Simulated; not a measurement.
# CdInO2, a composed functional: a self-consistent calculation at fixed positions

Program: an electronic-structure code (development build), plane waves with its own PAW datasets. The cell is a known structure type with other elements put in, at an estimated volume. It was generated, and needn't be a real material.

## Input

Lengths are in Å, energies in eV and positions fractional. Keys for the starting density, mixing and convergence are left out.

```yaml
crystal:
  lattice:
    - [2.955608, 1.719663, 0.0]
    - [2.955608, -1.719663, 0.0]
    - [0.128736, 0.0, -5.853011]
  atoms:
    - { symbol: Cd, position: [0.0, 0.0, 0.0] }
    - { symbol: In, position: [0.5, 0.5, 0.5] }
    - { symbol: O, position: [0.3343, 0.3343, 0.2067] }
    - { symbol: O, position: [0.6657, 0.6657, 0.7933] }
kpoints:
  mp_grid: { grid: [6, 6, 3], shift: [0.5, 0.5, 0.0] }
magnetization:
  spin_polarized: false
scf:
  occupations: { method: fermi_dirac }
  lower_state_search: "off"
hamiltonian:
  pseudopotentials: { kind: paw }
  xc: { exchange: { rpw86: 0.15, rpbe: 0.85 }, correlation: pbesol }
basis:
  ecutwfc: 420
```

## Result

- Free energy: -15039.3373 eV per cell, -3759.8343 eV per atom (its zero depends on the PAW datasets)
- Energy extrapolated to zero smearing: -15039.3166 eV per cell
- Valence electrons: 45
- k-points at the start of the run: 33
- Spin: not polarised

Electrons near each atom are the smooth valence density's integral over a sphere (radii in Å: Cd 1.40, In 1.40, O 0.95). The spheres may overlap, only waves up to 11 Å⁻¹ are summed, and the values aren't ionic charges.

| Atom | Electrons |
|---|---|
| Cd 1 | 18.73 |
| In 2 | 11.65 |
| O 3 | 5.64 |
| O 4 | 5.64 |

Long-wave Fourier components of the smooth valence density, as its integral over the cell times exp(-iG·r), in electrons:

| h k l | d, Å | Re | Im |
|---|---|---|---|
| 0 0 1 | 5.853 | 9.86 | 0.00 |
| 0 1 0 | 2.973 | 1.43 | 0.00 |
| 1 0 0 | 2.973 | 1.43 | 0.00 |
| 1 1 0 | 2.955 | 16.4 | 0.00 |
| 0 0 2 | 2.926 | 13.0 | 0.00 |
| 0 1 1 | 2.662 | 11.1 | 0.00 |
| 1 0 1 | 2.662 | 11.1 | 0.00 |
| 1 1 1 | 2.661 | 11.5 | 0.00 |
| 0 1 -1 | 2.639 | 24.7 | 0.00 |
| 1 0 -1 | 2.639 | 24.7 | 0.00 |
| 1 1 -1 | 2.615 | -2.34 | 0.00 |
| 1 1 2 | 2.103 | 20.7 | 0.00 |
| 0 1 2 | 2.097 | 4.71 | 0.00 |
| 1 0 2 | 2.097 | 4.71 | 0.00 |

This state isn't known to be the ground state.
